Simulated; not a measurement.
# B2LuRh2, PBE +U: a self-consistent calculation at fixed positions

Program: an electronic-structure code (development build), plane waves with its own PAW datasets. The cell is a known structure type with other elements put in, then strained and with its atoms displaced. It was generated, and needn't be a real material.

## Input

Lengths are in Å, energies in eV and positions fractional. Keys for the starting density, mixing and convergence are left out.

```yaml
crystal:
  lattice:
    - [-0.02717, 3.700573, -0.027503]
    - [3.758709, -0.02717, -0.047902]
    - [1.923896, 1.870075, -4.576259]
  atoms:
    - { symbol: B, position: [0.344201, 0.373989, 0.257762] }
    - { symbol: B, position: [0.573144, 0.547481, 0.746863] }
    - { symbol: Lu, position: [0.989478, 0.930059, 0.034291] }
    - { symbol: Rh, position: [0.687245, 0.154612, 0.561403] }
    - { symbol: Rh, position: [0.255218, 0.784579, 0.485402] }
kpoints:
  mp_grid: { grid: [5, 5, 4], shift: [0.0, 0.5, 0.0] }
magnetization:
  spin_polarized: false
scf:
  occupations: { method: fermi_dirac }
  lower_state_search: "off"
hamiltonian:
  pseudopotentials: { kind: paw }
  xc: pbe
  hubbard:
    projectors: all-electron-ortho-atomic
    sites: [{ species: Rh, l: d, u: 1.33, j: 0.72 }]
basis:
  ecutwfc: 420
```

## Result

- Free energy: -27850.7039 eV per cell, -5570.1408 eV per atom (its zero depends on the PAW datasets)
- Energy extrapolated to zero smearing: -27850.6745 eV per cell
- Valence electrons: 65
- k-points at the start of the run: 51
- Spin: not polarised

Electrons near each atom are the smooth valence density's integral over a sphere (radii in Å: B 1.15, Lu 1.40, Rh 1.40). The spheres may overlap, only waves up to 11 Å⁻¹ are summed, and the values aren't ionic charges.

| Atom | Electrons |
|---|---|
| B 1 | 2.88 |
| B 2 | 3.05 |
| Lu 3 | 23.06 |
| Rh 4 | 16.98 |
| Rh 5 | 16.99 |

Eigenvalues of the Hubbard occupation matrices (for one spin):

- Rh 4 4d: 0.76 0.80 0.83 0.84 0.85
- Rh 5 4d: 0.76 0.80 0.82 0.84 0.85

Long-wave Fourier components of the smooth valence density, as its integral over the cell times exp(-iG·r), in electrons:

| h k l | d, Å | Re | Im |
|---|---|---|---|
| 0 0 1 | 4.537 | -6.30 | -0.52 |
| 0 1 1 | 3.504 | 12.6 | 3.61 |
| 1 0 1 | 3.444 | 15.6 | -3.31 |
| 0 1 0 | 3.441 | 23.3 | 9.00 |
| 1 0 0 | 3.408 | 11.0 | -0.35 |
| 1 -1 0 | 2.656 | -1.82 | -5.59 |
| 1 1 1 | 2.617 | -0.20 | 1.60 |
| 0 1 2 | 2.386 | 15.0 | 0.57 |
| 1 0 2 | 2.359 | 19.2 | -5.38 |
| 0 1 -1 | 2.327 | 2.89 | 5.72 |
| 1 0 -1 | 2.325 | 21.7 | 6.59 |
| 1 -1 -1 | 2.300 | 29.8 | -0.04 |
| 1 1 2 | 2.296 | 29.7 | 2.03 |
| 1 -1 1 | 2.285 | 26.4 | -10.1 |

This state isn't known to be the ground state.
